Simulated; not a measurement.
# Se6KBiCs2, PBE: a self-consistent calculation at fixed positions

Program: an electronic-structure code (development build), plane waves with its own PAW datasets. The cell is a known structure type with other elements put in, at an estimated volume. It was generated, and needn't be a real material.

## Input

Lengths are in Å, energies in eV and positions fractional. Keys for the starting density, mixing and convergence are left out.

```yaml
crystal:
  lattice:
    - [0.0, 5.348013, 5.348013]
    - [5.348013, 0.0, 5.348013]
    - [5.348013, 5.348013, 0.0]
  atoms:
    - { symbol: Se, position: [0.76, 0.24, 0.24] }
    - { symbol: Se, position: [0.24, 0.76, 0.24] }
    - { symbol: Se, position: [0.24, 0.76, 0.76] }
    - { symbol: Se, position: [0.76, 0.24, 0.76] }
    - { symbol: Se, position: [0.24, 0.24, 0.76] }
    - { symbol: Se, position: [0.76, 0.76, 0.24] }
    - { symbol: K, position: [0.5, 0.5, 0.5] }
    - { symbol: Bi, position: [0.0, 0.0, 0.0] }
    - { symbol: Cs, position: [0.25, 0.25, 0.25] }
    - { symbol: Cs, position: [0.75, 0.75, 0.75] }
kpoints:
  mp_grid: { grid: [3, 3, 3], shift: [0.0, 0.0, 0.0] }
magnetization:
  spin_polarized: false
scf:
  occupations: { method: fermi_dirac, width: 0.0243 }
  lower_state_search: "off"
hamiltonian:
  pseudopotentials: { kind: paw }
  xc: pbe
basis:
  ecutwfc: 420
```

## Result

- Free energy: -58090.9611 eV per cell, -5809.0961 eV per atom (its zero depends on the PAW datasets)
- Energy extrapolated to zero smearing: -58090.9471 eV per cell
- Valence electrons: 138
- k-points at the start of the run: 4
- Spin: not polarised

Electrons near each atom are the smooth valence density's integral over a sphere (radii in Å: Se 1.40, K 1.40, Bi 1.40, Cs 1.40). The spheres may overlap, only waves up to 11 Å⁻¹ are summed, and the values aren't ionic charges.

| Atom | Electrons |
|---|---|
| Se 1 | 14.93 |
| Se 2 | 14.93 |
| Se 3 | 14.93 |
| Se 4 | 14.93 |
| Se 5 | 14.93 |
| Se 6 | 14.93 |
| K 7 | 8.08 |
| Bi 8 | 13.11 |
| Cs 9 | 6.72 |
| Cs 10 | 6.72 |

Long-wave Fourier components of the smooth valence density, as its integral over the cell times exp(-iG·r), in electrons:

| h k l | d, Å | Re | Im |
|---|---|---|---|
| 0 0 1 | 6.175 | 10.3 | 0.00 |
| 0 1 0 | 6.175 | 10.3 | 0.00 |
| 1 0 0 | 6.175 | 10.3 | 0.00 |
| 1 1 1 | 6.175 | 10.3 | 0.00 |
| 0 1 1 | 5.348 | 34.8 | 0.00 |
| 1 0 1 | 5.348 | 34.8 | 0.00 |
| 1 1 0 | 5.348 | 34.8 | 0.00 |
| 0 1 -1 | 3.782 | -0.08 | 0.00 |
| 1 0 -1 | 3.782 | -0.08 | 0.00 |
| 1 1 2 | 3.782 | -0.08 | 0.00 |
| 1 2 1 | 3.782 | -0.08 | 0.00 |
| 1 -1 0 | 3.782 | -0.08 | 0.00 |
| 2 1 1 | 3.782 | -0.08 | 0.00 |
| 0 1 2 | 3.225 | 1.64 | 0.00 |

This state isn't known to be the ground state.
